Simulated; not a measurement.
# Nd4Se3O4, PBE: a self-consistent calculation at fixed positions

Program: an electronic-structure code (development build), plane waves with its own PAW datasets. The cell matches entry 4305046 of the Crystallography Open Database, at 1.029 times its volume per atom.

## Input

Lengths are in Å, energies in eV and positions fractional. Keys for the starting density, mixing and convergence are left out.

```yaml
crystal:
  lattice:
    - [-8.537996, 0.0, 0.0]
    - [0.0, -4.026593, 0.0]
    - [0.0, 2.013296, 6.473816]
  atoms:
    - { symbol: Nd, position: [0.0, 0.0, 0.0] }
    - { symbol: Nd, position: [0.5, 0.01861, 0.03722] }
    - { symbol: Nd, position: [0.76372, 0.6842, 0.3684] }
    - { symbol: Nd, position: [0.23628, 0.6842, 0.3684] }
    - { symbol: Se, position: [0.645, 0.35658, 0.71316] }
    - { symbol: Se, position: [0.355, 0.35658, 0.71316] }
    - { symbol: Se, position: [0.0, 0.31145, 0.6229] }
    - { symbol: O, position: [0.7588, 0.0876, 0.1752] }
    - { symbol: O, position: [0.2412, 0.0876, 0.1752] }
    - { symbol: O, position: [0.0, 0.5856, 0.1712] }
    - { symbol: O, position: [0.5, 0.6174, 0.2348] }
kpoints:
  mp_grid: { grid: [2, 5, 3], shift: [0.5, 0.5, 0.0] }
magnetization:
  spin_polarized: false
scf:
  occupations: { method: fermi_dirac }
  lower_state_search: "off"
hamiltonian:
  pseudopotentials: { kind: paw }
  xc: pbe
basis:
  ecutwfc: 420
```

## Result

- Free energy: -48014.5645 eV per cell, -4364.9604 eV per atom (its zero depends on the PAW datasets)
- Energy extrapolated to zero smearing: -48013.3665 eV per cell
- Valence electrons: 128
- k-points at the start of the run: 8
- Spin: not polarised

Electrons near each atom are the smooth valence density's integral over a sphere (radii in Å: Nd 1.40, Se 1.40, O 0.95). The spheres may overlap, only waves up to 11 Å⁻¹ are summed, and the values aren't ionic charges.

| Atom | Electrons |
|---|---|
| Nd 1 | 11.56 |
| Nd 2 | 11.55 |
| Nd 3 | 11.52 |
| Nd 4 | 11.52 |
| Se 5 | 15.01 |
| Se 6 | 15.01 |
| Se 7 | 14.99 |
| O 8 | 5.67 |
| O 9 | 5.67 |
| O 10 | 5.68 |
| O 11 | 5.64 |

Long-wave Fourier components of the smooth valence density, as its integral over the cell times exp(-iG·r), in electrons:

| h k l | d, Å | Re | Im |
|---|---|---|---|
| 1 0 0 | 8.538 | -0.61 | 0.00 |
| 0 0 1 | 6.474 | -1.63 | -1.93 |
| 1 0 1 | 5.159 | -4.63 | -5.66 |
| 1 0 -1 | 5.159 | -4.63 | 5.66 |
| 2 0 0 | 4.269 | 6.94 | 0.00 |
| 0 1 0 | 3.845 | -9.58 | -15.9 |
| 0 1 -1 | 3.845 | -9.58 | 15.9 |
| 2 0 1 | 3.564 | 17.3 | 11.7 |
| 2 0 -1 | 3.564 | 17.3 | -11.7 |
| 1 1 0 | 3.506 | 3.93 | 1.39 |
| 1 -1 0 | 3.506 | 3.93 | -1.39 |
| 1 1 -1 | 3.506 | 3.93 | -1.39 |
| 1 -1 1 | 3.506 | 3.93 | 1.39 |
| 0 0 2 | 3.237 | -20.5 | -23.1 |

This state isn't known to be the ground state.
